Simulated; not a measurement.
# TlCs2F6W, a composed functional: a self-consistent calculation at fixed positions

Program: an electronic-structure code (development build), plane waves with its own PAW datasets. The cell is a known structure type with other elements put in, at an estimated volume. It was generated, and needn't be a real material.

## Input

Lengths are in Å, energies in eV and positions fractional. Keys for the starting density, mixing and convergence are left out.

```yaml
crystal:
  lattice:
    - [0.0, 4.660234, 4.660234]
    - [4.660234, 0.0, 4.660234]
    - [4.660234, 4.660234, 0.0]
  atoms:
    - { symbol: Tl, position: [0.5, 0.5, 0.5] }
    - { symbol: Cs, position: [0.25, 0.25, 0.25] }
    - { symbol: Cs, position: [0.75, 0.75, 0.75] }
    - { symbol: F, position: [0.782, 0.218, 0.218] }
    - { symbol: F, position: [0.218, 0.782, 0.218] }
    - { symbol: F, position: [0.218, 0.782, 0.782] }
    - { symbol: F, position: [0.782, 0.218, 0.782] }
    - { symbol: F, position: [0.218, 0.218, 0.782] }
    - { symbol: F, position: [0.782, 0.782, 0.218] }
    - { symbol: W, position: [0.0, 0.0, 0.0] }
kpoints:
  mp_grid: { grid: [2, 2, 2], shift: [0, 0, 0] }
magnetization:
  spin_polarized: false
scf:
  occupations: { method: fermi_dirac, width: 0.0482 }
hamiltonian:
  pseudopotentials: { kind: paw }
  xc:
    exchange: pbe
    correlation: pbe
    exx: { coeff: 0.307, omega: 0.275 }
basis:
  ecutwfc: 420
```

## Result

The hybrid ran on the mesh above. Its free energy and density were then corrected to a 4×4×4 mesh, by adding the change that a PBE run showed between the two meshes.

- Free energy: -38040.2769 eV per cell, -3804.0277 eV per atom (its zero depends on the PAW datasets)
- Valence electrons: 87
- k-points at the start of the run: 3
- Spin: not polarised

Electrons near each atom are the smooth valence density's integral over a sphere (radii in Å: Tl 1.40, Cs 1.40, F 0.96, W 1.40). The spheres may overlap, only waves up to 11 Å⁻¹ are summed, and the values aren't ionic charges.

| Atom | Electrons |
|---|---|
| Tl 1 | 11.17 |
| Cs 2 | 6.69 |
| Cs 3 | 6.69 |
| F 4 | 6.76 |
| F 5 | 6.76 |
| F 6 | 6.76 |
| F 7 | 6.76 |
| F 8 | 6.76 |
| F 9 | 6.76 |
| W 10 | 12.70 |

Long-wave Fourier components of the smooth valence density, as its integral over the cell times exp(-iG·r), in electrons:

| h k l | d, Å | Re | Im |
|---|---|---|---|
| 0 0 1 | 5.381 | 8.57 | 0.00 |
| 0 1 0 | 5.381 | 8.57 | 0.00 |
| 1 0 0 | 5.381 | 8.57 | 0.00 |
| 1 1 1 | 5.381 | 8.57 | 0.00 |
| 0 1 1 | 4.660 | 22.9 | 0.00 |
| 1 0 1 | 4.660 | 22.9 | 0.00 |
| 1 1 0 | 4.660 | 22.9 | 0.00 |
| 0 1 -1 | 3.295 | 13.0 | 0.00 |
| 1 0 -1 | 3.295 | 13.0 | 0.00 |
| 1 1 2 | 3.295 | 13.0 | 0.00 |
| 1 2 1 | 3.295 | 13.0 | 0.00 |
| 1 -1 0 | 3.295 | 13.0 | 0.00 |
| 2 1 1 | 3.295 | 13.0 | 0.00 |
| 0 1 2 | 2.810 | -1.53 | 0.00 |

This state isn't known to be the ground state.
